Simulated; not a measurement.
# Mg2Ge2Cd2S8, PBE: a self-consistent calculation at fixed positions

Program: an electronic-structure code (development build), plane waves with its own PAW datasets. The cell is a known structure type with other elements put in, at an estimated volume. It was generated, and needn't be a real material.

## Input

Lengths are in Å, energies in eV and positions fractional. Keys for the starting density, mixing and convergence are left out.

```yaml
crystal:
  lattice:
    - [-9.998437, 0.0, 0.0]
    - [0.0, -4.955227, 3.131671]
    - [0.0, 4.955227, 3.131671]
  atoms:
    - { symbol: Mg, position: [0.0, 0.0, 0.0] }
    - { symbol: Mg, position: [0.5, 0.0, 0.0] }
    - { symbol: Ge, position: [0.75, 0.72854, 0.29418] }
    - { symbol: Ge, position: [0.25, 0.29418, 0.72854] }
    - { symbol: Cd, position: [0.75, 0.38368, 0.72398] }
    - { symbol: Cd, position: [0.25, 0.72398, 0.38368] }
    - { symbol: S, position: [0.92186, 0.52966, 0.07354] }
    - { symbol: S, position: [0.07814, 0.07354, 0.52966] }
    - { symbol: S, position: [0.57814, 0.52966, 0.07354] }
    - { symbol: S, position: [0.42186, 0.07354, 0.52966] }
    - { symbol: S, position: [0.75, 0.09744, 0.28736] }
    - { symbol: S, position: [0.25, 0.28736, 0.09744] }
    - { symbol: S, position: [0.75, 0.80899, 0.68521] }
    - { symbol: S, position: [0.25, 0.68521, 0.80899] }
kpoints:
  mp_grid: { grid: [2, 4, 4], shift: [0.0, 0.5, 0.5] }
magnetization:
  spin_polarized: false
scf:
  occupations: { method: fermi_dirac }
  lower_state_search: "off"
hamiltonian:
  pseudopotentials: { kind: paw }
  xc: pbe
basis:
  ecutwfc: 420
```

## Result

- Free energy: -36170.4473 eV per cell, -2583.6034 eV per atom (its zero depends on the PAW datasets)
- Energy extrapolated to zero smearing: -36170.4473 eV per cell
- Valence electrons: 136
- k-points at the start of the run: 12
- Spin: not polarised

Electrons near each atom are the smooth valence density's integral over a sphere (radii in Å: Mg 1.40, Ge 1.40, Cd 1.40, S 1.32). The spheres may overlap, only waves up to 11 Å⁻¹ are summed, and the values aren't ionic charges.

| Atom | Electrons |
|---|---|
| Mg 1 | 8.48 |
| Mg 2 | 8.48 |
| Ge 3 | 13.68 |
| Ge 4 | 13.68 |
| Cd 5 | 18.84 |
| Cd 6 | 18.84 |
| S 7 | 5.41 |
| S 8 | 5.41 |
| S 9 | 5.41 |
| S 10 | 5.41 |
| S 11 | 5.46 |
| S 12 | 5.46 |
| S 13 | 5.43 |
| S 14 | 5.43 |

Long-wave Fourier components of the smooth valence density, as its integral over the cell times exp(-iG·r), in electrons:

| h k l | d, Å | Re | Im |
|---|---|---|---|
| 0 0 1 | 5.295 | -1.88 | 4.83 |
| 0 1 0 | 5.295 | -1.88 | 4.83 |
| 2 0 0 | 4.999 | -48.9 | 0.00 |
| 0 1 -1 | 4.955 | -30.8 | 0.00 |
| 1 0 1 | 4.679 | -0.54 | 7.92 |
| 1 0 -1 | 4.679 | 0.54 | 7.92 |
| 1 1 0 | 4.679 | 0.54 | -7.92 |
| 1 -1 0 | 4.679 | -0.54 | -7.92 |
| 1 1 -1 | 4.440 | -18.1 | 0.00 |
| 1 -1 1 | 4.440 | 18.1 | 0.00 |
| 2 0 1 | 3.635 | 30.6 | -7.21 |
| 2 0 -1 | 3.635 | 30.6 | 7.21 |
| 2 1 0 | 3.635 | 30.6 | -7.21 |
| 2 -1 0 | 3.635 | 30.6 | 7.21 |

This state isn't known to be the ground state.
